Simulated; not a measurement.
# LaPb3, a composed functional: a self-consistent calculation at fixed positions

Program: an electronic-structure code (development build), plane waves with its own PAW datasets. The cell matches entry 1538830 of the Crystallography Open Database, at 0.983 times its volume per atom.

## Input

Lengths are in Å, energies in eV and positions fractional. Keys for the starting density, mixing and convergence are left out.

```yaml
crystal:
  lattice:
    - [4.878517, 0.0, 0.0]
    - [0.0, 4.878517, 0.0]
    - [0.0, 0.0, 4.878517]
  atoms:
    - { symbol: La, position: [0.0, 0.0, 0.0] }
    - { symbol: Pb, position: [0.0, 0.5, 0.5] }
    - { symbol: Pb, position: [0.5, 0.0, 0.5] }
    - { symbol: Pb, position: [0.5, 0.5, 0.0] }
kpoints:
  mp_grid: { grid: [2, 2, 2], shift: [0, 0, 0] }
magnetization:
  spin_polarized: false
scf:
  occupations: { method: fermi_dirac }
hamiltonian:
  pseudopotentials: { kind: paw }
  xc: { preset: r2scan0, exx: 0.06 }
basis:
  ecutwfc: 500
```

## Result

The hybrid ran on the mesh above. Its free energy and density were then corrected to a 4×4×4 mesh, by adding the change that an r2SCAN run showed between the two meshes.

- Free energy: -42027.5961 eV per cell, -10506.8990 eV per atom (its zero depends on the PAW datasets)
- Valence electrons: 53
- k-points at the start of the run: 4
- Spin: not polarised

Electrons near each atom are the smooth valence density's integral over a sphere (radii in Å: La 1.40, Pb 1.40). The spheres may overlap, only waves up to 11 Å⁻¹ are summed, and the values aren't ionic charges.

| Atom | Electrons |
|---|---|
| La 1 | 8.18 |
| Pb 2 | 12.08 |
| Pb 3 | 12.08 |
| Pb 4 | 12.08 |

Long-wave Fourier components of the smooth valence density, as its integral over the cell times exp(-iG·r), in electrons:

| h k l | d, Å | Re | Im |
|---|---|---|---|
| 0 0 1 | 4.878 | -3.62 | 0.00 |
| 0 1 0 | 4.878 | -3.62 | 0.00 |
| 1 0 0 | 4.878 | -3.62 | 0.00 |
| 0 1 1 | 3.450 | -3.76 | 0.00 |
| 0 1 -1 | 3.450 | -3.76 | 0.00 |
| 1 0 1 | 3.450 | -3.76 | 0.00 |
| 1 0 -1 | 3.450 | -3.76 | 0.00 |
| 1 1 0 | 3.450 | -3.76 | 0.00 |
| 1 -1 0 | 3.450 | -3.76 | 0.00 |
| 1 1 1 | 2.817 | 24.4 | 0.00 |
| 1 1 -1 | 2.817 | 24.4 | 0.00 |
| 1 -1 1 | 2.817 | 24.4 | 0.00 |
| 1 -1 -1 | 2.817 | 24.4 | 0.00 |
| 0 0 2 | 2.439 | 20.0 | 0.00 |

This state isn't known to be the ground state.
